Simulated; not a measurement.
# Sc10Pb6, a composed functional: a self-consistent calculation at fixed positions

Program: an electronic-structure code (development build), plane waves with its own PAW datasets. The cell matches entry 2310215 of the Crystallography Open Database, at 0.981 times its volume per atom.

## Input

Lengths are in Å, energies in eV and positions fractional. Keys for the starting density, mixing and convergence are left out.

```yaml
crystal:
  lattice:
    - [8.41394642, 0.0, 0.0]
    - [-4.20697321, 7.28669423, 0.0]
    - [0.0, 0.0, 6.11941444]
  atoms:
    - { symbol: Sc, position: [0.3333, 0.6667, 0.0] }
    - { symbol: Sc, position: [0.6666, 0.3333, 0.5] }
    - { symbol: Sc, position: [0.6667, 0.3333, 0.0] }
    - { symbol: Sc, position: [0.3334, 0.6667, 0.5] }
    - { symbol: Pb, position: [0.606, 0.0, 0.25] }
    - { symbol: Pb, position: [0.606, 0.606, 0.75] }
    - { symbol: Pb, position: [0.0, 0.606, 0.25] }
    - { symbol: Pb, position: [0.394, 0.0, 0.75] }
    - { symbol: Pb, position: [0.394, 0.394, 0.25] }
    - { symbol: Pb, position: [0.0, 0.394, 0.75] }
    - { symbol: Sc, position: [0.24, 0.0, 0.25] }
    - { symbol: Sc, position: [0.24, 0.24, 0.75] }
    - { symbol: Sc, position: [0.0, 0.24, 0.25] }
    - { symbol: Sc, position: [0.76, 0.0, 0.75] }
    - { symbol: Sc, position: [0.76, 0.76, 0.25] }
    - { symbol: Sc, position: [0.0, 0.76, 0.75] }
kpoints:
  mp_grid: { grid: [3, 3, 3], shift: [0.0, 0.0, 0.0] }
magnetization:
  spin_polarized: false
scf:
  occupations: { method: fermi_dirac }
  lower_state_search: "off"
hamiltonian:
  pseudopotentials: { kind: paw }
  xc: { exchange: { rpw86: 0.37, slater: 0.63 }, correlation: pbe }
basis:
  ecutwfc: 420
```

## Result

- Free energy: -91116.6508 eV per cell, -5694.7907 eV per atom (its zero depends on the PAW datasets)
- Energy extrapolated to zero smearing: -91116.4500 eV per cell
- Valence electrons: 194
- k-points at the start of the run: 10
- Spin: not polarised

Electrons near each atom are the smooth valence density's integral over a sphere (radii in Å: Sc 1.40, Pb 1.40). The spheres may overlap, only waves up to 11 Å⁻¹ are summed, and the values aren't ionic charges.

| Atom | Electrons |
|---|---|
| Sc 1 | 9.59 |
| Sc 2 | 9.59 |
| Sc 3 | 9.59 |
| Sc 4 | 9.59 |
| Pb 5 | 12.32 |
| Pb 6 | 12.32 |
| Pb 7 | 12.32 |
| Pb 8 | 12.32 |
| Pb 9 | 12.32 |
| Pb 10 | 12.32 |
| Sc 11 | 9.43 |
| Sc 12 | 9.43 |
| Sc 13 | 9.43 |
| Sc 14 | 9.43 |
| Sc 15 | 9.43 |
| Sc 16 | 9.43 |

Long-wave Fourier components of the smooth valence density, as its integral over the cell times exp(-iG·r), in electrons:

| h k l | d, Å | Re | Im |
|---|---|---|---|
| 0 1 0 | 7.287 | -11.7 | 0.00 |
| 1 0 0 | 7.287 | -11.7 | 0.00 |
| 1 -1 0 | 7.287 | -11.7 | 0.00 |
| 1 1 0 | 4.207 | -8.30 | 0.00 |
| 1 -2 0 | 4.207 | -8.30 | 0.00 |
| 2 -1 0 | 4.207 | -8.30 | 0.00 |
| 0 2 0 | 3.643 | -2.51 | 0.00 |
| 2 0 0 | 3.643 | -2.50 | 0.00 |
| 2 -2 0 | 3.643 | -2.50 | 0.00 |
| 1 1 1 | 3.467 | 11.8 | 0.00 |
| 1 1 -1 | 3.467 | -11.8 | 0.00 |
| 1 -2 1 | 3.467 | 11.8 | 0.00 |
| 1 -2 -1 | 3.467 | -11.8 | 0.00 |
| 2 -1 1 | 3.467 | -11.8 | 0.00 |

This state isn't known to be the ground state.
